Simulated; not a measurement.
# P2B4C4, r2SCAN: a self-consistent calculation at fixed positions

Program: an electronic-structure code (development build), plane waves with its own PAW datasets. The cell is a known structure type with other elements put in, at an estimated volume. It was generated, and needn't be a real material.

## Input

Lengths are in Å, energies in eV and positions fractional. Keys for the starting density, mixing and convergence are left out.

```yaml
crystal:
  lattice:
    - [5.096231, 0.0, 0.0]
    - [0.0, 5.096231, 0.0]
    - [0.0, 0.0, 3.373794]
  atoms:
    - { symbol: P, position: [0.0, 0.0, 0.0] }
    - { symbol: P, position: [0.5, 0.5, 0.0] }
    - { symbol: B, position: [0.3626, 0.8626, 0.5] }
    - { symbol: B, position: [0.1374, 0.3626, 0.5] }
    - { symbol: B, position: [0.6374, 0.1374, 0.5] }
    - { symbol: B, position: [0.8626, 0.6374, 0.5] }
    - { symbol: C, position: [0.162, 0.662, 0.5] }
    - { symbol: C, position: [0.338, 0.162, 0.5] }
    - { symbol: C, position: [0.838, 0.338, 0.5] }
    - { symbol: C, position: [0.662, 0.838, 0.5] }
kpoints:
  mp_grid: { grid: [4, 4, 5], shift: [0.0, 0.0, 0.5] }
magnetization:
  spin_polarized: false
scf:
  occupations: { method: fermi_dirac }
  lower_state_search: "off"
hamiltonian:
  pseudopotentials: { kind: paw }
  xc: r2scan
basis:
  ecutwfc: 500
```

## Result

- Free energy: -3140.5909 eV per cell, -314.0591 eV per atom (its zero depends on the PAW datasets)
- Energy extrapolated to zero smearing: -3140.5541 eV per cell
- Valence electrons: 38
- k-points at the start of the run: 18
- Spin: not polarised

Electrons near each atom are the smooth valence density's integral over a sphere (radii in Å: P 1.39, B 1.15, C 1.06). The spheres may overlap, only waves up to 11 Å⁻¹ are summed, and the values aren't ionic charges.

| Atom | Electrons |
|---|---|
| P 1 | 4.13 |
| P 2 | 4.13 |
| B 3 | 4.17 |
| B 4 | 4.17 |
| B 5 | 4.17 |
| B 6 | 4.17 |
| C 7 | 4.48 |
| C 8 | 4.48 |
| C 9 | 4.48 |
| C 10 | 4.48 |

Long-wave Fourier components of the smooth valence density, as its integral over the cell times exp(-iG·r), in electrons:

| h k l | d, Å | Re | Im |
|---|---|---|---|
| 1 1 0 | 3.604 | -1.39 | 0.00 |
| 1 -1 0 | 3.604 | -1.39 | 0.00 |
| 0 0 1 | 3.374 | -13.1 | 0.00 |
| 0 2 0 | 2.548 | -2.28 | 0.00 |
| 2 0 0 | 2.548 | -2.28 | 0.00 |
| 1 1 1 | 2.463 | 5.64 | 0.00 |
| 1 1 -1 | 2.463 | 5.64 | 0.00 |
| 1 -1 1 | 2.463 | 5.64 | 0.00 |
| 1 -1 -1 | 2.463 | 5.64 | 0.00 |
| 1 2 0 | 2.279 | -2.75 | 0.00 |
| 1 -2 0 | 2.279 | 2.75 | 0.00 |
| 2 1 0 | 2.279 | 2.75 | 0.00 |
| 2 -1 0 | 2.279 | -2.75 | 0.00 |
| 0 2 1 | 2.033 | 3.60 | 0.00 |

This state isn't known to be the ground state.
